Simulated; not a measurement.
# Ni2Ga3, a composed functional: a self-consistent calculation at fixed positions

Program: an electronic-structure code (development build), plane waves with its own PAW datasets. The cell is disordered. It was generated, and needn't be a real material.

## Input

Lengths are in Å, energies in eV and positions fractional. Keys for the starting density, mixing and convergence are left out.

```yaml
crystal:
  lattice:
    - [4.437701, -0.290356, -0.80511]
    - [0.172532, 4.342839, 0.419308]
    - [-0.447962, 0.840547, 4.201766]
  atoms:
    - { symbol: Ni, position: [0.955129, 0.053143, 0.543504] }
    - { symbol: Ni, position: [0.798807, 0.656184, 0.168367] }
    - { symbol: Ga, position: [0.269199, 0.364708, 0.158552] }
    - { symbol: Ga, position: [0.629042, 0.236253, 0.854938] }
    - { symbol: Ga, position: [0.431549, 0.785607, 0.467366] }
kpoints:
  mp_grid: { grid: [4, 4, 5], shift: [0.5, 0.5, 0.0] }
magnetization:
  spin_polarized: false
scf:
  occupations: { method: fermi_dirac }
  lower_state_search: "off"
hamiltonian:
  pseudopotentials: { kind: paw }
  xc: { exchange: r2scan, correlation: pbe }
basis:
  ecutwfc: 500
```

## Result

- Free energy: -23057.7343 eV per cell, -4611.5469 eV per atom (its zero depends on the PAW datasets)
- Energy extrapolated to zero smearing: -23057.6929 eV per cell
- Valence electrons: 75
- k-points at the start of the run: 40
- Spin: not polarised

Electrons near each atom are the smooth valence density's integral over a sphere (radii in Å: Ni 1.38, Ga 1.40). The spheres may overlap, only waves up to 11 Å⁻¹ are summed, and the values aren't ionic charges.

| Atom | Electrons |
|---|---|
| Ni 1 | 17.49 |
| Ni 2 | 17.59 |
| Ga 3 | 12.15 |
| Ga 4 | 12.14 |
| Ga 5 | 12.19 |

Long-wave Fourier components of the smooth valence density, as its integral over the cell times exp(-iG·r), in electrons:

| h k l | d, Å | Re | Im |
|---|---|---|---|
| 1 0 0 | 4.324 | 1.39 | 11.9 |
| 0 1 0 | 4.183 | 2.30 | -0.34 |
| 0 0 1 | 3.956 | -5.36 | -11.8 |
| 1 0 -1 | 3.457 | -3.77 | 8.54 |
| 0 1 1 | 3.395 | -6.95 | 7.57 |
| 1 1 0 | 3.073 | 2.38 | 0.16 |
| 1 -1 -1 | 2.998 | -0.24 | -5.36 |
| 1 -1 0 | 2.944 | 14.4 | 3.86 |
| 1 0 1 | 2.572 | -9.37 | 2.91 |
| 0 1 -1 | 2.537 | -32.1 | -21.1 |
| 1 1 1 | 2.431 | -22.7 | 35.2 |
| 1 1 -1 | 2.423 | -14.4 | -8.18 |
| 2 0 -1 | 2.180 | -34.9 | -26.9 |
| 2 0 0 | 2.162 | -2.42 | 12.3 |

This state isn't known to be the ground state.
